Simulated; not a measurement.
# O2NaTl, PBEsol with spin-orbit coupling: a self-consistent calculation at fixed positions

Program: an electronic-structure code (development build), plane waves with its own PAW datasets. The cell is strained, with displaced atoms. It was generated, and needn't be a real material.

## Input

Lengths are in Å, energies in eV and positions fractional. Keys for the starting density, mixing and convergence are left out.

```yaml
crystal:
  lattice:
    - [1.64844, 2.814962, 0.027073]
    - [-1.670649, 2.827784, 0.030038]
    - [0.002535, -1.82678, 5.399748]
  atoms:
    - { symbol: O, position: [0.212222, 0.293279, 0.761462] }
    - { symbol: O, position: [0.804764, 0.677297, 0.223204] }
    - { symbol: Na, position: [0.493743, 0.438824, 0.521838] }
    - { symbol: Tl, position: [0.111263, 0.897097, 0.003583] }
kpoints:
  mp_grid: { grid: [6, 6, 4], shift: [0.5, 0.5, 0.5] }
magnetization:
  noncollinear: true
  spin_orbit: true
scf:
  occupations: { method: fermi_dirac }
hamiltonian:
  pseudopotentials: { kind: paw_fr }
  xc: pbesol
basis:
  ecutwfc: 420
```

## Result

- Free energy: -13926.9673 eV per cell, -3481.7418 eV per atom (its zero depends on the PAW datasets)
- Energy extrapolated to zero smearing: -13926.9673 eV per cell
- Valence electrons: 34
- k-points at the start of the run: 72
- Spin: spinor wavefunctions, with every site's spin moment under 0.01 μB

Electrons near each atom are the smooth valence density's integral over a sphere (radii in Å: O 0.95, Na 1.40, Tl 1.40). The spheres may overlap, only waves up to 11 Å⁻¹ are summed, and the values aren't ionic charges.

| Atom | Electrons |
|---|---|
| O 1 | 5.64 |
| O 2 | 5.60 |
| Na 3 | 8.59 |
| Tl 4 | 11.56 |

Long-wave Fourier components of the smooth valence density, as the integral over the cell of the density times exp(-iG·r), in electrons:

| h k l | d, Å | Re | Im |
|---|---|---|---|
| 0 0 1 | 5.418 | 3.77 | 0.95 |
| 0 1 0 | 2.832 | -3.93 | 1.11 |
| 1 0 0 | 2.812 | 0.91 | -4.49 |
| 1 1 -1 | 2.770 | 0.47 | -3.61 |
| 0 0 2 | 2.709 | 4.22 | -2.78 |
| 0 1 -1 | 2.697 | 2.26 | 6.60 |
| 1 0 -1 | 2.683 | 3.45 | -1.90 |
| 1 1 0 | 2.682 | 3.59 | 1.97 |
| 0 1 1 | 2.357 | 16.4 | 5.35 |
| 1 0 1 | 2.344 | 16.8 | -3.98 |
| 1 1 -2 | 2.296 | 16.4 | 3.30 |
| 1 1 1 | 2.152 | -2.20 | -2.06 |
| 0 1 -2 | 2.139 | -0.21 | -0.63 |
| 1 0 -2 | 2.134 | -5.06 | -3.88 |

This state isn't known to be the ground state.
